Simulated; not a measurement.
# Cs3Br6Lu, BLYP: a self-consistent calculation at fixed positions

Program: an electronic-structure code (development build), plane waves with its own PAW datasets. The cell is a known structure type with other elements put in, then strained and with its atoms displaced. It was generated, and needn't be a real material.

## Input

Lengths are in Å, energies in eV and positions fractional. Keys for the starting density, mixing and convergence are left out.

```yaml
crystal:
  lattice:
    - [-0.065555, 5.751855, 5.837822]
    - [5.814118, 0.020625, 5.751642]
    - [5.781071, 5.632628, 0.053672]
  atoms:
    - { symbol: Cs, position: [0.243423, 0.24594, 0.261282] }
    - { symbol: Cs, position: [0.75418, 0.748634, 0.737167] }
    - { symbol: Cs, position: [0.499874, 0.504228, 0.518141] }
    - { symbol: Br, position: [0.228602, 0.767621, 0.744926] }
    - { symbol: Br, position: [0.768887, 0.227176, 0.770412] }
    - { symbol: Br, position: [0.755362, 0.241621, 0.234005] }
    - { symbol: Br, position: [0.245001, 0.74835, 0.235859] }
    - { symbol: Br, position: [0.765007, 0.757621, 0.230201] }
    - { symbol: Br, position: [0.234679, 0.240668, 0.764451] }
    - { symbol: Lu, position: [0.994829, 0.992245, 0.01785] }
kpoints:
  mp_grid: { grid: [3, 3, 3], shift: [0.5, 0.5, 0.0] }
magnetization:
  spin_polarized: false
scf:
  occupations: { method: fermi_dirac }
  lower_state_search: "off"
hamiltonian:
  pseudopotentials: { kind: paw }
  xc: blyp
basis:
  ecutwfc: 420
```

## Result

- Free energy: -48609.9189 eV per cell, -4860.9919 eV per atom (its zero depends on the PAW datasets)
- Energy extrapolated to zero smearing: -48609.9189 eV per cell
- Valence electrons: 94
- k-points at the start of the run: 14
- Spin: not polarised

Electrons near each atom are the smooth valence density's integral over a sphere (radii in Å: Cs 1.40, Br 1.40, Lu 1.40). The spheres may overlap, only waves up to 11 Å⁻¹ are summed, and the values aren't ionic charges.

| Atom | Electrons |
|---|---|
| Cs 1 | 6.66 |
| Cs 2 | 6.66 |
| Cs 3 | 6.85 |
| Br 4 | 6.16 |
| Br 5 | 6.18 |
| Br 6 | 6.14 |
| Br 7 | 6.17 |
| Br 8 | 6.17 |
| Br 9 | 6.14 |
| Lu 10 | 22.84 |

Long-wave Fourier components of the smooth valence density, as its integral over the cell times exp(-iG·r), in electrons:

| h k l | d, Å | Re | Im |
|---|---|---|---|
| 1 0 0 | 6.755 | 19.1 | 0.71 |
| 1 1 1 | 6.654 | 18.4 | 0.36 |
| 0 1 0 | 6.620 | 18.1 | 1.29 |
| 0 0 1 | 6.569 | 17.4 | -1.65 |
| 0 1 1 | 5.830 | 26.9 | -2.10 |
| 1 1 0 | 5.766 | 27.0 | 1.85 |
| 1 0 1 | 5.680 | 26.9 | -0.41 |
| 1 0 -1 | 4.111 | 25.2 | 3.51 |
| 1 -1 0 | 4.103 | 25.5 | 0.04 |
| 2 1 1 | 4.097 | 25.3 | 0.99 |
| 1 2 1 | 4.089 | 25.2 | 0.02 |
| 1 1 2 | 4.034 | 24.9 | -4.64 |
| 0 1 -1 | 3.998 | 24.8 | 2.11 |
| 1 -1 -1 | 3.534 | 13.6 | 1.20 |

This state isn't known to be the ground state.
